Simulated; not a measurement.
# La2Ge4Si2Li, a composed functional: a self-consistent calculation at fixed positions

Program: an electronic-structure code (development build), plane waves with its own PAW datasets. The cell is strained, with displaced atoms. It was generated, and needn't be a real material.

## Input

Lengths are in Å, energies in eV and positions fractional. Keys for the starting density, mixing and convergence are left out.

```yaml
crystal:
  lattice:
    - [4.218228, -0.049057, -0.051197]
    - [2.233747, -10.329654, 0.060501]
    - [0.053966, 0.035723, -4.290918]
  atoms:
    - { symbol: La, position: [0.170379, 0.676446, 0.980312] }
    - { symbol: La, position: [0.857951, 0.331985, 0.011317] }
    - { symbol: Ge, position: [0.082613, 0.875812, 0.510704] }
    - { symbol: Ge, position: [0.929235, 0.111318, 0.508141] }
    - { symbol: Ge, position: [0.502101, 0.119739, 0.979305] }
    - { symbol: Ge, position: [0.555208, 0.889493, 0.996898] }
    - { symbol: Si, position: [0.287813, 0.432439, 0.523362] }
    - { symbol: Si, position: [0.734124, 0.569662, 0.485736] }
    - { symbol: Li, position: [0.011602, 0.996073, 0.014742] }
kpoints:
  mp_grid: { grid: [5, 2, 4], shift: [0.0, 0.0, 0.0] }
magnetization:
  spin_polarized: false
scf:
  occupations: { method: methfessel_paxton, width: 0.1459 }
  lower_state_search: "off"
hamiltonian:
  pseudopotentials: { kind: paw }
  xc:
    exchange: { pbe: { weight: 1.0, kappa: 1.289, mu: 0.2615 } }
    correlation: pbesol
basis:
  ecutwfc: 420
```

## Result

- Free energy: -31435.1231 eV per cell, -3492.7915 eV per atom (its zero depends on the PAW datasets)
- Energy extrapolated to zero smearing: -31435.1226 eV per cell
- Valence electrons: 89
- k-points at the start of the run: 22
- Spin: not polarised

Electrons near each atom are the smooth valence density's integral over a sphere (radii in Å: La 1.40, Ge 1.40, Si 1.40, Li 1.40). The spheres may overlap, only waves up to 11 Å⁻¹ are summed, and the values aren't ionic charges.

| Atom | Electrons |
|---|---|
| La 1 | 8.32 |
| La 2 | 8.29 |
| Ge 3 | 13.00 |
| Ge 4 | 13.02 |
| Ge 5 | 13.07 |
| Ge 6 | 13.04 |
| Si 7 | 3.27 |
| Si 8 | 3.27 |
| Li 9 | 3.73 |

Long-wave Fourier components of the smooth valence density, as its integral over the cell times exp(-iG·r), in electrons:

| h k l | d, Å | Re | Im |
|---|---|---|---|
| 0 1 0 | 10.302 | 27.0 | 0.58 |
| 0 2 0 | 5.151 | 2.58 | 0.51 |
| 0 0 1 | 4.290 | 10.8 | 3.31 |
| 1 1 0 | 4.150 | 10.1 | 3.37 |
| 1 0 0 | 4.111 | 6.45 | 2.48 |
| 0 1 -1 | 3.984 | 0.64 | -2.67 |
| 0 1 1 | 3.936 | 0.29 | 0.82 |
| 1 2 0 | 3.632 | -0.50 | 3.26 |
| 1 -1 0 | 3.555 | -12.2 | 1.74 |
| 0 3 0 | 3.434 | -13.3 | -1.12 |
| 0 2 -1 | 3.324 | -5.84 | 0.33 |
| 0 2 1 | 3.269 | -2.72 | 0.14 |
| 1 1 1 | 3.015 | -30.3 | 2.80 |
| 1 0 1 | 3.010 | -28.2 | 2.96 |

This state isn't known to be the ground state.
